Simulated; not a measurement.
# Ca2H2Br2Mo, BLYP: a self-consistent calculation at fixed positions

Program: an electronic-structure code (development build), plane waves with its own PAW datasets. The cell is a crystal's, with a point defect. It was generated, and needn't be a real material.

## Input

Lengths are in Å, energies in eV and positions fractional. Keys for the starting density, mixing and convergence are left out.

```yaml
crystal:
  lattice:
    - [4.020888, 0.0032, -0.002388]
    - [0.0032, 4.014235, -0.002514]
    - [-0.004896, -0.005154, 8.232225]
  atoms:
    - { symbol: Ca, position: [0.999078, 0.483714, 0.13109] }
    - { symbol: Ca, position: [0.511345, 0.009259, 0.86342] }
    - { symbol: H, position: [0.018034, 0.980208, 0.000506] }
    - { symbol: H, position: [0.522538, 0.525786, 0.983627] }
    - { symbol: Br, position: [0.011181, 0.459834, 0.672362] }
    - { symbol: Br, position: [0.510663, 0.957906, 0.335018] }
    - { symbol: Mo, position: [0.913391, 0.049473, 0.505272] }
kpoints:
  mp_grid: { grid: [5, 5, 3], shift: [0.5, 0.5, 0.5] }
magnetization:
  spin_polarized: false
scf:
  occupations: { method: cold, width: 0.0495 }
  lower_state_search: "off"
hamiltonian:
  pseudopotentials: { kind: paw }
  xc: blyp
total_charge: -1
basis:
  ecutwfc: 420
```

## Result

- Free energy: -14226.1642 eV per cell, -2032.3092 eV per atom (its zero depends on the PAW datasets)
- Energy extrapolated to zero smearing: -14226.1638 eV per cell
- Valence electrons: 51
- k-points at the start of the run: 38
- Spin: not polarised

Electrons near each atom are the smooth valence density's integral over a sphere (radii in Å: Ca 1.40, H 0.66, Br 1.40, Mo 1.40). The spheres may overlap, only waves up to 11 Å⁻¹ are summed, and the values aren't ionic charges.

| Atom | Electrons |
|---|---|
| Ca 1 | 8.54 |
| Ca 2 | 8.58 |
| H 3 | 0.70 |
| H 4 | 0.70 |
| Br 5 | 6.56 |
| Br 6 | 6.55 |
| Mo 7 | 13.28 |

Long-wave Fourier components of the smooth valence density, as its integral over the cell times exp(-iG·r), in electrons:

| h k l | d, Å | Re | Im |
|---|---|---|---|
| 0 0 1 | 8.232 | -5.03 | 0.88 |
| 0 0 2 | 4.116 | 5.84 | -0.33 |
| 1 0 0 | 4.021 | 8.52 | 5.77 |
| 0 1 0 | 4.014 | 9.51 | -3.89 |
| 1 0 -1 | 3.615 | -7.51 | -1.53 |
| 1 0 1 | 3.611 | -7.67 | -7.38 |
| 0 1 -1 | 3.610 | -10.6 | -1.13 |
| 0 1 1 | 3.606 | -7.54 | 5.81 |
| 1 0 -2 | 2.878 | 6.94 | 19.5 |
| 0 1 -2 | 2.876 | 8.43 | -16.2 |
| 1 0 2 | 2.875 | 6.16 | -11.8 |
| 0 1 2 | 2.872 | 5.42 | 12.4 |
| 1 1 0 | 2.843 | -7.11 | 0.63 |
| 1 -1 0 | 2.839 | -9.26 | 7.78 |

This state isn't known to be the ground state.
